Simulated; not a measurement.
# YBaFe2O5, a composed functional: a self-consistent calculation at fixed positions

Program: an electronic-structure code (development build), plane waves with its own PAW datasets. The cell is a slab in vacuum. It was generated, and needn't be a real material.

## Input

Lengths are in Å, energies in eV and positions fractional. Keys for the starting density, mixing and convergence are left out.

```yaml
crystal:
  lattice:
    - [5.433456, 0.0, 0.0]
    - [0.185598, -7.771774, 0.0]
    - [0.0, 0.0, 18.5998072]
  atoms:
    - { symbol: "Y", position: [0.357057, 0.505032, 0.5318614] }
    - { symbol: Ba, position: [0.432554, 0.993415, 0.53533494] }
    - { symbol: Fe, position: [0.888568, 0.258321, 0.54300602], spin: 4.0 }
    - { symbol: Fe, position: [0.842342, 0.73748, 0.52297627], spin: -4.0 }
    - { symbol: O, position: [0.897543, 0.019506, 0.52045058] }
    - { symbol: O, position: [0.631, 0.306154, 0.4579483] }
    - { symbol: O, position: [0.601261, 0.678127, 0.46325942] }
    - { symbol: O, position: [0.134173, 0.315493, 0.45699399] }
    - { symbol: O, position: [0.156001, 0.694965, 0.45956847] }
kpoints:
  mp_grid: { grid: [4, 3, 1], shift: [0.0, 0.5, 0.0] }
magnetization:
  spin_polarized: true
scf:
  occupations: { method: fermi_dirac, width: 0.0775 }
hamiltonian:
  pseudopotentials: { kind: paw }
  xc: { exchange: slater, correlation: lyp }
efield:
  axis: 3
  dipole_correction: true
basis:
  ecutwfc: 420
```

## Result

- Free energy: -20927.9175 eV per cell, -2325.3242 eV per atom (its zero depends on the PAW datasets)
- Energy extrapolated to zero smearing: -20927.8608 eV per cell
- Valence electrons: 83
- k-points at the start of the run: 7
- Spin: collinear
- Total spin moment of the cell: about 1.1 μB

Electrons near each atom are the smooth valence density's integral over a sphere (radii in Å: Y 1.40, Ba 1.40, Fe 1.40, O 0.95). The spheres may overlap, only waves up to 11 Å⁻¹ are summed, and the values aren't ionic charges. The spin moments are the program's own, from other spheres that don't overlap.

| Atom | Electrons | Spin moment, μB |
|---|---|---|
| Y 1 | 8.87 | -0.01 |
| Ba 2 | 7.33 | -0.01 |
| Fe 3 | 15.37 | 2.99 |
| Fe 4 | 15.63 | -2.76 |
| O 5 | 5.50 | 0.09 |
| O 6 | 5.28 | 0.65 |
| O 7 | 5.48 | -0.25 |
| O 8 | 5.30 | 0.57 |
| O 9 | 5.37 | -0.26 |

Long-wave Fourier components of the smooth valence density, as the integral over the cell of the density times exp(-iG·r), in electrons:

| h k l | d, Å | Re | Im |
|---|---|---|---|
| 0 0 1 | 18.600 | -79.8 | 5.19 |
| 0 0 2 | 9.300 | 70.7 | -9.46 |
| 0 1 0 | 7.772 | -6.45 | -0.24 |
| 0 1 1 | 7.171 | 7.62 | 2.28 |
| 0 1 -1 | 7.171 | 4.61 | -2.68 |
| 0 0 3 | 6.200 | -57.7 | 12.4 |
| 0 1 2 | 5.963 | -7.93 | -3.23 |
| 0 1 -2 | 5.963 | -2.45 | 6.11 |
| 1 0 0 | 5.432 | 10.4 | 13.8 |
| 1 0 1 | 5.214 | -13.4 | -11.0 |
| 1 0 -1 | 5.214 | -6.96 | -16.0 |
| 0 1 3 | 4.847 | 7.38 | 3.10 |
| 0 1 -3 | 4.847 | 0.35 | -9.51 |
| 1 0 2 | 4.690 | 15.6 | 7.77 |

This state isn't known to be the ground state.
